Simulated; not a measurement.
# BaEr2CoO5, PBE: a self-consistent calculation at fixed positions

Program: an electronic-structure code (development build), plane waves with its own PAW datasets. The cell is strained, with displaced atoms. It was generated, and needn't be a real material.

## Input

Lengths are in Å, energies in eV and positions fractional. Keys for the starting density, mixing and convergence are left out.

```yaml
crystal:
  lattice:
    - [-0.03957, 5.915446, 0.097512]
    - [3.761861, -0.025607, -0.013845]
    - [1.88232, 2.848413, -5.531495]
  atoms:
    - { symbol: Ba, position: [0.990726, 0.019631, 0.001566] }
    - { symbol: Er, position: [0.7081, 0.197959, 0.583163] }
    - { symbol: Er, position: [0.280617, 0.827676, 0.415234] }
    - { symbol: Co, position: [0.527485, 0.507574, 0.017624] }
    - { symbol: O, position: [0.534856, 0.013359, 0.982065] }
    - { symbol: O, position: [0.102597, 0.360895, 0.318886] }
    - { symbol: O, position: [0.574809, 0.336584, 0.289806] }
    - { symbol: O, position: [0.910382, 0.611811, 0.708402] }
    - { symbol: O, position: [0.398955, 0.628246, 0.718083] }
kpoints:
  mp_grid: { grid: [4, 5, 3], shift: [0.5, 0.5, 0.0] }
magnetization:
  spin_polarized: false
scf:
  occupations: { method: fermi_dirac }
  lower_state_search: "off"
hamiltonian:
  pseudopotentials: { kind: paw }
  xc: pbe
basis:
  ecutwfc: 420
```

## Result

- Free energy: -38093.9131 eV per cell, -4232.6570 eV per atom (its zero depends on the PAW datasets)
- Energy extrapolated to zero smearing: -38093.3050 eV per cell
- Valence electrons: 101
- k-points at the start of the run: 30
- Spin: not polarised

Electrons near each atom are the smooth valence density's integral over a sphere (radii in Å: Ba 1.40, Er 1.40, Co 1.39, O 0.95). The spheres may overlap, only waves up to 11 Å⁻¹ are summed, and the values aren't ionic charges.

| Atom | Electrons |
|---|---|
| Ba 1 | 7.40 |
| Er 2 | 20.14 |
| Er 3 | 20.19 |
| Co 4 | 17.31 |
| O 5 | 5.74 |
| O 6 | 5.64 |
| O 7 | 5.70 |
| O 8 | 5.64 |
| O 9 | 5.59 |

Long-wave Fourier components of the smooth valence density, as its integral over the cell times exp(-iG·r), in electrons:

| h k l | d, Å | Re | Im |
|---|---|---|---|
| 0 0 1 | 5.571 | -11.3 | -0.85 |
| 1 0 0 | 5.297 | -22.3 | 2.70 |
| 1 0 1 | 5.151 | -25.5 | 6.25 |
| 0 1 1 | 3.572 | -10.6 | 0.82 |
| 0 1 0 | 3.556 | -4.42 | -2.63 |
| 1 0 -1 | 3.194 | 6.71 | 3.02 |
| 1 -1 0 | 3.193 | -18.5 | -3.50 |
| 1 1 1 | 3.155 | -15.9 | -2.18 |
| 1 0 2 | 3.098 | 11.7 | 6.70 |
| 2 0 1 | 2.956 | 29.7 | -4.07 |
| 1 -1 -1 | 2.800 | 37.5 | 4.61 |
| 0 0 2 | 2.785 | 18.3 | -0.10 |
| 1 1 0 | 2.759 | 32.0 | -1.37 |
| 1 -1 1 | 2.742 | 30.6 | -1.03 |

This state isn't known to be the ground state.
